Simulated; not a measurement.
# CsHgF3, PBE: a self-consistent calculation at fixed positions

Program: an electronic-structure code (development build), plane waves with its own PAW datasets. The cell is a slab in vacuum. It was generated, and needn't be a real material.

## Input

Lengths are in Å, energies in eV and positions fractional. Keys for the starting density, mixing and convergence are left out.

```yaml
crystal:
  lattice:
    - [4.508719, 0.0, 0.0]
    - [0.005203, 4.490705, 0.0]
    - [0.0, 0.0, 14.570249]
  atoms:
    - { symbol: Cs, position: [0.954727, 0.010669, 0.072808] }
    - { symbol: Hg, position: [0.500563, 0.483225, 0.22852] }
    - { symbol: F, position: [0.036885, 0.545913, 0.229341] }
    - { symbol: F, position: [0.523802, 0.003906, 0.232783] }
    - { symbol: F, position: [0.515572, 0.502371, 0.076912] }
kpoints:
  mp_grid: { grid: [4, 4, 1], shift: [0.5, 0.0, 0.0] }
magnetization:
  spin_polarized: false
scf:
  occupations: { method: fermi_dirac }
  lower_state_search: "off"
hamiltonian:
  pseudopotentials: { kind: paw }
  xc: pbe
basis:
  ecutwfc: 420
```

## Result

- Free energy: -21910.0766 eV per cell, -4382.0153 eV per atom (its zero depends on the PAW datasets)
- Energy extrapolated to zero smearing: -21910.0765 eV per cell
- Valence electrons: 50
- k-points at the start of the run: 8
- Spin: not polarised

Electrons near each atom are the smooth valence density's integral over a sphere (radii in Å: Cs 1.40, Hg 1.40, F 0.96). The spheres may overlap, only waves up to 11 Å⁻¹ are summed, and the values aren't ionic charges.

| Atom | Electrons |
|---|---|
| Cs 1 | 6.69 |
| Hg 2 | 18.46 |
| F 3 | 6.66 |
| F 4 | 6.66 |
| F 5 | 6.66 |

Long-wave Fourier components of the smooth valence density, as its integral over the cell times exp(-iG·r), in electrons:

| h k l | d, Å | Re | Im |
|---|---|---|---|
| 0 0 1 | 14.570 | 18.0 | -40.2 |
| 0 0 2 | 7.285 | -22.4 | -19.5 |
| 0 0 3 | 4.857 | -8.94 | 15.0 |
| 1 0 0 | 4.509 | -17.2 | 1.66 |
| 0 1 0 | 4.491 | -16.6 | -0.24 |
| 1 0 1 | 4.307 | -2.79 | 18.0 |
| 1 0 -1 | 4.307 | -3.74 | -14.5 |
| 0 1 1 | 4.292 | -3.43 | 15.4 |
| 0 1 -1 | 4.292 | -3.27 | -15.9 |
| 1 0 2 | 3.834 | 14.7 | 6.87 |
| 1 0 -2 | 3.834 | 12.0 | -3.83 |
| 0 1 2 | 3.823 | 12.7 | 5.47 |
| 0 1 -2 | 3.823 | 13.0 | -5.84 |
| 0 0 4 | 3.643 | 19.7 | 3.00 |

This state isn't known to be the ground state.
